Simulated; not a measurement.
# Mo4S8GaSe, r2SCAN: a self-consistent calculation at fixed positions

Program: an electronic-structure code (development build), plane waves with its own PAW datasets. The cell is a crystal's, with a point defect. It was generated, and needn't be a real material.

## Input

Lengths are in Å, energies in eV and positions fractional. Keys for the starting density, mixing and convergence are left out.

```yaml
crystal:
  lattice:
    - [-0.000827, 4.952633, 4.951187]
    - [4.952702, -0.000708, 4.951068]
    - [4.952252, 4.952064, -0.000259]
  atoms:
    - { symbol: Mo, position: [0.396544, 0.392016, 0.405281] }
    - { symbol: Mo, position: [0.78851, 0.396203, 0.404359] }
    - { symbol: Mo, position: [0.384667, 0.416962, 0.806165] }
    - { symbol: Mo, position: [0.403365, 0.80675, 0.393634] }
    - { symbol: S, position: [0.632427, 0.635664, 0.644253] }
    - { symbol: S, position: [0.10259, 0.615474, 0.636039] }
    - { symbol: S, position: [0.627645, 0.627034, 0.102408] }
    - { symbol: S, position: [0.652136, 0.074831, 0.626386] }
    - { symbol: S, position: [0.146683, 0.140599, 0.133924] }
    - { symbol: S, position: [0.590363, 0.158455, 0.128511] }
    - { symbol: S, position: [0.136857, 0.132667, 0.596776] }
    - { symbol: S, position: [0.141776, 0.586426, 0.134536] }
    - { symbol: Ga, position: [0.988776, 0.02195, 0.997565] }
    - { symbol: Se, position: [0.396571, 0.878877, 0.789306] }
kpoints:
  mp_grid: { grid: [3, 3, 3], shift: [0.0, 0.0, 0.0] }
magnetization:
  spin_polarized: false
scf:
  occupations: { method: methfessel_paxton, width: 0.0134 }
  lower_state_search: "off"
hamiltonian:
  pseudopotentials: { kind: paw }
  xc: r2scan
total_charge: 2
basis:
  ecutwfc: 500
```

## Result

- Free energy: -36412.6958 eV per cell, -2600.9068 eV per atom (its zero depends on the PAW datasets)
- Energy extrapolated to zero smearing: -36412.6957 eV per cell
- Valence electrons: 131
- k-points at the start of the run: 14
- Spin: not polarised

Electrons near each atom are the smooth valence density's integral over a sphere (radii in Å: Mo 1.40, S 1.32, Ga 1.40, Se 1.40). The spheres may overlap, only waves up to 11 Å⁻¹ are summed, and the values aren't ionic charges.

| Atom | Electrons |
|---|---|
| Mo 1 | 12.78 |
| Mo 2 | 12.66 |
| Mo 3 | 12.74 |
| Mo 4 | 12.66 |
| S 5 | 5.89 |
| S 6 | 5.53 |
| S 7 | 5.53 |
| S 8 | 5.49 |
| S 9 | 5.32 |
| S 10 | 5.35 |
| S 11 | 5.48 |
| S 12 | 5.31 |
| Ga 13 | 12.26 |
| Se 14 | 15.63 |

Long-wave Fourier components of the smooth valence density, as its integral over the cell times exp(-iG·r), in electrons:

| h k l | d, Å | Re | Im |
|---|---|---|---|
| 1 0 0 | 5.719 | -25.0 | -18.3 |
| 0 1 0 | 5.719 | -3.93 | -1.80 |
| 0 0 1 | 5.718 | -9.22 | 4.37 |
| 1 1 1 | 5.718 | 0.81 | 2.72 |
| 0 1 1 | 4.953 | 10.5 | 9.85 |
| 1 0 1 | 4.953 | 25.6 | -10.8 |
| 1 1 0 | 4.951 | 17.8 | -13.4 |
| 1 -1 0 | 3.503 | 2.08 | 5.16 |
| 1 0 -1 | 3.502 | 4.05 | 5.29 |
| 1 1 2 | 3.502 | 20.4 | 11.3 |
| 0 1 -1 | 3.502 | 23.2 | -6.40 |
| 2 1 1 | 3.502 | 2.78 | -3.32 |
| 1 2 1 | 3.502 | 23.8 | 1.50 |
| 1 -1 -1 | 2.987 | 15.9 | 2.69 |

This state isn't known to be the ground state.
